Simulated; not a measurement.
# Pd4Sb8, PBE: a self-consistent calculation at fixed positions

Program: an electronic-structure code (development build), plane waves with its own PAW datasets. The cell is strained, with displaced atoms. It was generated, and needn't be a real material.

## Input

Lengths are in Å, energies in eV and positions fractional. Keys for the starting density, mixing and convergence are left out.

```yaml
crystal:
  lattice:
    - [6.350873, -0.010145, 0.009155]
    - [-0.010145, 6.384683, 0.06552]
    - [0.009155, 0.06552, 6.349917]
  atoms:
    - { symbol: Pd, position: [0.987893, 0.973509, 0.014014] }
    - { symbol: Pd, position: [0.473432, 0.017614, 0.541711] }
    - { symbol: Pd, position: [0.501286, 0.520286, 0.977475] }
    - { symbol: Pd, position: [0.964917, 0.534013, 0.502611] }
    - { symbol: Sb, position: [0.334488, 0.393138, 0.392581] }
    - { symbol: Sb, position: [0.146262, 0.618364, 0.873226] }
    - { symbol: Sb, position: [0.914444, 0.081504, 0.584359] }
    - { symbol: Sb, position: [0.622156, 0.901026, 0.100271] }
    - { symbol: Sb, position: [0.625259, 0.576032, 0.654163] }
    - { symbol: Sb, position: [0.860562, 0.370204, 0.098758] }
    - { symbol: Sb, position: [0.087575, 0.866305, 0.400695] }
    - { symbol: Sb, position: [0.39166, 0.099334, 0.907613] }
kpoints:
  mp_grid: { grid: [3, 3, 3], shift: [0.5, 0.5, 0.0] }
magnetization:
  spin_polarized: false
scf:
  occupations: { method: fermi_dirac }
  lower_state_search: "off"
hamiltonian:
  pseudopotentials: { kind: paw }
  xc: pbe
basis:
  ecutwfc: 420
```

## Result

- Free energy: -79760.9192 eV per cell, -6646.7433 eV per atom (its zero depends on the PAW datasets)
- Energy extrapolated to zero smearing: -79760.8387 eV per cell
- Valence electrons: 192
- k-points at the start of the run: 14
- Spin: not polarised

Electrons near each atom are the smooth valence density's integral over a sphere (radii in Å: Pd 1.40, Sb 1.40). The spheres may overlap, only waves up to 11 Å⁻¹ are summed, and the values aren't ionic charges.

| Atom | Electrons |
|---|---|
| Pd 1 | 17.58 |
| Pd 2 | 17.39 |
| Pd 3 | 17.88 |
| Pd 4 | 17.77 |
| Sb 5 | 13.15 |
| Sb 6 | 13.28 |
| Sb 7 | 13.57 |
| Sb 8 | 13.53 |
| Sb 9 | 13.54 |
| Sb 10 | 13.16 |
| Sb 11 | 13.85 |
| Sb 12 | 13.53 |

Long-wave Fourier components of the smooth valence density, as its integral over the cell times exp(-iG·r), in electrons:

| h k l | d, Å | Re | Im |
|---|---|---|---|
| 0 1 0 | 6.384 | 1.16 | 6.93 |
| 1 0 0 | 6.351 | 2.99 | 0.57 |
| 0 0 1 | 6.349 | 2.06 | 8.08 |
| 0 1 1 | 4.549 | -2.20 | -2.19 |
| 1 -1 0 | 4.510 | 3.34 | -8.97 |
| 1 0 1 | 4.497 | -9.25 | -5.48 |
| 1 1 0 | 4.495 | 3.33 | 5.67 |
| 1 0 -1 | 4.484 | -12.5 | 14.4 |
| 0 1 -1 | 4.456 | 4.59 | 5.43 |
| 1 -1 -1 | 3.698 | 7.83 | 10.5 |
| 1 1 1 | 3.698 | 24.3 | -2.97 |
| 1 -1 1 | 3.655 | 17.6 | 8.63 |
| 1 1 -1 | 3.640 | 14.8 | -3.44 |
| 0 2 0 | 3.192 | 63.8 | -4.10 |

This state isn't known to be the ground state.
